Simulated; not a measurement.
# Pt2F8, r2SCAN: a self-consistent calculation at fixed positions

Program: an electronic-structure code (development build), plane waves with its own PAW datasets. The cell matches entry 4030430 of the Crystallography Open Database, at 1.000 times its volume per atom.

## Input

Lengths are in Å, energies in eV and positions fractional. Keys for the starting density, mixing and convergence are left out.

```yaml
crystal:
  lattice:
    - [0.0, 4.641917, 2.855949]
    - [0.0, -4.641917, 2.855949]
    - [4.794914, 0.0, -2.855949]
  atoms:
    - { symbol: Pt, position: [0.0, 0.0, 0.0] }
    - { symbol: Pt, position: [0.75, 0.25, 0.5] }
    - { symbol: F, position: [0.2787, 0.0055, 0.3182] }
    - { symbol: F, position: [0.6873, 0.9605, 0.6818] }
    - { symbol: F, position: [0.7105, 0.9373, 0.1818] }
    - { symbol: F, position: [0.7555, 0.5287, 0.8182] }
    - { symbol: F, position: [0.7701, 0.4919, 0.326] }
    - { symbol: F, position: [0.1659, 0.4441, 0.674] }
    - { symbol: F, position: [0.1941, 0.4159, 0.174] }
    - { symbol: F, position: [0.2419, 0.0201, 0.826] }
kpoints:
  mp_grid: { grid: [4, 4, 4], shift: [0.0, 0.0, 0.5] }
magnetization:
  spin_polarized: false
scf:
  occupations: { method: fermi_dirac }
  lower_state_search: "off"
hamiltonian:
  pseudopotentials: { kind: paw }
  xc: r2scan
basis:
  ecutwfc: 500
```

## Result

- Free energy: -31542.5832 eV per cell, -3154.2583 eV per atom (its zero depends on the PAW datasets)
- Energy extrapolated to zero smearing: -31542.5831 eV per cell
- Valence electrons: 92
- k-points at the start of the run: 15
- Spin: not polarised

Electrons near each atom are the smooth valence density's integral over a sphere (radii in Å: Pt 1.40, F 0.96). The spheres may overlap, only waves up to 11 Å⁻¹ are summed, and the values aren't ionic charges.

| Atom | Electrons |
|---|---|
| Pt 1 | 17.62 |
| Pt 2 | 17.62 |
| F 3 | 6.73 |
| F 4 | 6.73 |
| F 5 | 6.73 |
| F 6 | 6.73 |
| F 7 | 6.76 |
| F 8 | 6.76 |
| F 9 | 6.76 |
| F 10 | 6.76 |

Long-wave Fourier components of the smooth valence density, as its integral over the cell times exp(-iG·r), in electrons:

| h k l | d, Å | Re | Im |
|---|---|---|---|
| 0 1 0 | 4.338 | 13.9 | -15.1 |
| 0 1 -1 | 4.338 | 15.1 | 13.9 |
| 1 0 0 | 4.338 | 15.1 | 13.9 |
| 1 0 -1 | 4.338 | 13.9 | -15.1 |
| 1 -1 1 | 3.335 | 26.1 | 0.00 |
| 1 -1 -1 | 3.335 | 26.1 | 0.00 |
| 0 1 1 | 2.671 | 9.29 | 9.39 |
| 0 1 -2 | 2.671 | 9.39 | -9.29 |
| 1 0 1 | 2.671 | 9.39 | -9.29 |
| 1 0 -2 | 2.671 | 9.29 | 9.39 |
| 1 -2 0 | 2.618 | 8.72 | -8.89 |
| 1 -2 1 | 2.618 | 8.89 | 8.72 |
| 2 -1 0 | 2.618 | 8.89 | -8.72 |
| 2 -1 -1 | 2.618 | 8.72 | 8.89 |

This state isn't known to be the ground state.
